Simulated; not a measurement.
# Tm2Sb2Li2, PBE +U: a self-consistent calculation at fixed positions

Program: an electronic-structure code (development build), plane waves with its own PAW datasets. The cell is a known structure type with other elements put in, at an estimated volume. It was generated, and needn't be a real material.

## Input

Lengths are in Å, energies in eV and positions fractional. Keys for the starting density, mixing and convergence are left out.

```yaml
crystal:
  lattice:
    - [4.76956732, 0.0, 0.0]
    - [0.0, 4.76956732, 0.0]
    - [0.0, 0.0, 6.9132439]
  atoms:
    - { symbol: Tm, position: [0.0, 0.0, 0.0], spin: 2.0 }
    - { symbol: Tm, position: [0.5, 0.5, 0.0], spin: -2.0 }
    - { symbol: Sb, position: [0.0, 0.5, 0.758], spin: 0.0 }
    - { symbol: Sb, position: [0.5, 0.0, 0.242], spin: 0.0 }
    - { symbol: Li, position: [0.0, 0.0, 0.5], spin: 0.0 }
    - { symbol: Li, position: [0.5, 0.5, 0.5], spin: 0.0 }
kpoints:
  mp_grid: { grid: [4, 4, 3], shift: [0.0, 0.0, 0.0] }
magnetization:
  spin_polarized: true
scf:
  occupations: { method: fermi_dirac }
hamiltonian:
  pseudopotentials: { kind: paw }
  xc: pbe
  hubbard:
    projectors: all-electron-ortho-atomic
    sites: [{ species: Tm, l: f, u: 3.43, j: 0.57 }]
basis:
  ecutwfc: 420
```

## Result

- Free energy: -39204.2137 eV per cell, -6534.0356 eV per atom (its zero depends on the PAW datasets)
- Energy extrapolated to zero smearing: -39204.1641 eV per cell
- Valence electrons: 82
- k-points at the start of the run: 26 (the crystal's symmetry wasn't imposed)
- Spin: collinear
- Total spin moment of the cell: about 0.0 μB

Electrons near each atom are the smooth valence density's integral over a sphere (radii in Å: Tm 1.40, Sb 1.40, Li 1.40). The spheres may overlap, only waves up to 11 Å⁻¹ are summed, and the values aren't ionic charges. The spin moments are the program's own, from other spheres that don't overlap.

| Atom | Electrons | Spin moment, μB |
|---|---|---|
| Tm 1 | 21.04 | 1.13 |
| Tm 2 | 21.04 | -1.13 |
| Sb 3 | 13.37 | 0.00 |
| Sb 4 | 13.37 | 0.00 |
| Li 5 | 2.51 | 0.00 |
| Li 6 | 2.51 | 0.00 |

Long-wave Fourier components of the smooth valence density, as its integral over the cell times exp(-iG·r), in electrons:

| h k l | d, Å | Re | Im |
|---|---|---|---|
| 0 0 1 | 6.913 | 38.1 | 0.00 |
| 0 1 1 | 3.926 | 0.00 | -21.7 |
| 0 1 -1 | 3.926 | 0.00 | 21.7 |
| 1 0 1 | 3.926 | 0.00 | 21.7 |
| 1 0 -1 | 3.926 | 0.00 | -21.7 |
| 0 0 2 | 3.457 | 18.1 | 0.00 |
| 1 1 0 | 3.373 | 17.9 | 0.00 |
| 1 -1 0 | 3.373 | 17.9 | 0.00 |
| 1 1 1 | 3.031 | 27.2 | 0.00 |
| 1 1 -1 | 3.031 | 27.2 | 0.00 |
| 1 -1 1 | 3.031 | 27.2 | 0.00 |
| 1 -1 -1 | 3.031 | 27.2 | 0.00 |
| 0 1 2 | 2.799 | 0.00 | -1.87 |
| 0 1 -2 | 2.799 | 0.00 | 1.87 |

This state isn't known to be the ground state. An open f shell has many self-consistent states, and a run often ends in a higher one.
